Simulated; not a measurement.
# Cr2Cl4, PBE: a self-consistent calculation at fixed positions

Program: an electronic-structure code (development build), plane waves with its own PAW datasets. The cell is a known structure type with other elements put in, at an estimated volume. It was generated, and needn't be a real material. It carries a charge of +1 e.

## Input

Lengths are in Å, energies in eV and positions fractional. Keys for the starting density, mixing and convergence are left out.

```yaml
crystal:
  lattice:
    - [3.65818842, 0.0, 0.0]
    - [0.0, 3.65818842, 0.0]
    - [0.0, 0.0, 10.54942386]
  atoms:
    - { symbol: Cr, position: [0.0, 0.0, 0.0], spin: 3, spin_axis: [1.0, 0.0, 0.0] }
    - { symbol: Cr, position: [0.5, 0.5, 0.5], spin: 3, spin_axis: [-0.5, 0.86602, 0.0] }
    - { symbol: Cl, position: [0.0, 0.5, 0.125] }
    - { symbol: Cl, position: [0.0, 0.5, 0.625] }
    - { symbol: Cl, position: [0.5, 0.0, 0.375] }
    - { symbol: Cl, position: [0.5, 0.0, 0.875] }
kpoints:
  mp_grid: { grid: [5, 5, 2], shift: [0.5, 0.5, 0.0] }
magnetization:
  noncollinear: true
  spin_orbit: false
scf:
  occupations: { method: fermi_dirac }
hamiltonian:
  pseudopotentials: { kind: paw }
  xc: pbe
total_charge: 1
basis:
  ecutwfc: 420
```

## Result

- Free energy: -11083.2424 eV per cell, -1847.2071 eV per atom (its zero depends on the PAW datasets)
- Energy extrapolated to zero smearing: -11083.1667 eV per cell
- Valence electrons: 55
- k-points at the start of the run: 12
- Spin: spinor wavefunctions
- Total spin moment of the cell: about (2.0, 3.5, 0.0) μB

Electrons near each atom are the smooth valence density's integral over a sphere (radii in Å: Cr 1.40, Cl 1.28). The spheres may overlap, only waves up to 11 Å⁻¹ are summed, and the values aren't ionic charges. The spin moments are the program's own, under a smooth weight round each atom that overlaps its neighbours', so an atom can show some of a neighbour's spin and they needn't add up to the total.

| Atom | Electrons | Spin moment (x, y, z), μB |
|---|---|---|
| Cr 1 | 13.30 | 2.92, 0.30, 0.00 |
| Cr 2 | 13.30 | -1.20, 2.68, 0.00 |
| Cl 3 | 6.25 | 0.10, 0.01, 0.00 |
| Cl 4 | 6.25 | -0.04, 0.10, 0.00 |
| Cl 5 | 6.25 | -0.04, 0.10, 0.00 |
| Cl 6 | 6.25 | 0.10, 0.01, 0.00 |

Long-wave Fourier components of the smooth valence density, as the integral over the cell of the density times exp(-iG·r), in electrons:

| h k l | d, Å | Re | Im |
|---|---|---|---|
| 0 0 2 | 5.275 | 23.7 | 0.00 |
| 0 1 1 | 3.456 | 20.0 | 0.00 |
| 0 1 -1 | 3.456 | 20.0 | 0.00 |
| 1 0 1 | 3.456 | 20.0 | 0.00 |
| 1 0 -1 | 3.456 | 20.0 | 0.00 |
| 0 1 2 | 3.006 | 0.00 | 14.0 |
| 0 1 -2 | 3.006 | 0.00 | -14.0 |
| 1 0 2 | 3.006 | 0.00 | -14.0 |
| 1 0 -2 | 3.006 | 0.00 | 14.0 |
| 0 0 4 | 2.637 | 5.86 | 0.00 |
| 1 1 0 | 2.587 | 6.02 | 0.00 |
| 1 -1 0 | 2.587 | 6.02 | 0.00 |
| 0 1 3 | 2.535 | 16.6 | 0.00 |
| 0 1 -3 | 2.535 | 16.6 | 0.00 |

This state isn't known to be the ground state.
